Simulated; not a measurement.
# Pt2Si3, a composed functional: a self-consistent calculation at fixed positions

Program: an electronic-structure code (development build), plane waves with its own PAW datasets. The cell is a known structure type with other elements put in, then strained and with its atoms displaced. It was generated, and needn't be a real material.

## Input

Lengths are in Å, energies in eV and positions fractional. Keys for the starting density, mixing and convergence are left out.

```yaml
crystal:
  lattice:
    - [4.232818, 0.003655, -0.005656]
    - [-2.113244, 3.650945, -0.001278]
    - [-0.006929, -0.005808, 5.159543]
  atoms:
    - { symbol: Pt, position: [0.317738, 0.659416, 0.165526] }
    - { symbol: Pt, position: [0.674587, 0.348956, 0.850038] }
    - { symbol: Si, position: [0.027776, 0.996701, 0.993946] }
    - { symbol: Si, position: [0.343762, 0.675203, 0.638844] }
    - { symbol: Si, position: [0.643929, 0.331163, 0.358853] }
kpoints:
  mp_grid: { grid: [3, 3, 2], shift: [0, 0, 0] }
magnetization:
  spin_polarized: false
scf:
  occupations: { method: fermi_dirac, width: 0.0208 }
hamiltonian:
  pseudopotentials: { kind: paw }
  xc: { exchange: pbe, correlation: pbe, exx: { coeff: 0.1 } }
basis:
  ecutwfc: 420
```

## Result

The hybrid ran on the mesh above. Its free energy and density were then corrected to a 5×5×4 mesh, by adding the change that a PBE run showed between the two meshes.

- Free energy: -26954.3851 eV per cell, -5390.8770 eV per atom (its zero depends on the PAW datasets)
- Valence electrons: 48
- k-points at the start of the run: 10
- Spin: not polarised

Electrons near each atom are the smooth valence density's integral over a sphere (radii in Å: Pt 1.40, Si 1.40). The spheres may overlap, only waves up to 11 Å⁻¹ are summed, and the values aren't ionic charges.

| Atom | Electrons |
|---|---|
| Pt 1 | 17.28 |
| Pt 2 | 17.28 |
| Si 3 | 3.56 |
| Si 4 | 3.34 |
| Si 5 | 3.36 |

Long-wave Fourier components of the smooth valence density, as the integral over the cell of the density times exp(-iG·r), in electrons:

| h k l | d, Å | Re | Im |
|---|---|---|---|
| 0 0 1 | 5.160 | 15.7 | -0.73 |
| 1 0 0 | 3.665 | -11.3 | -0.63 |
| 1 -1 0 | 3.660 | -12.5 | -1.06 |
| 0 1 0 | 3.653 | -14.1 | 0.44 |
| 1 0 -1 | 2.993 | 11.7 | 0.58 |
| 1 -1 -1 | 2.987 | -18.5 | -2.32 |
| 0 1 -1 | 2.984 | -18.6 | -0.56 |
| 1 -1 1 | 2.983 | 9.92 | -0.20 |
| 1 0 1 | 2.983 | -18.4 | 0.47 |
| 0 1 1 | 2.978 | 8.58 | -0.56 |
| 0 0 2 | 2.580 | -7.07 | 0.79 |
| 2 -1 0 | 2.116 | 14.2 | 1.05 |
| 1 0 -2 | 2.113 | 14.1 | 1.69 |
| 1 1 0 | 2.112 | 14.1 | -0.03 |

This state isn't known to be the ground state.
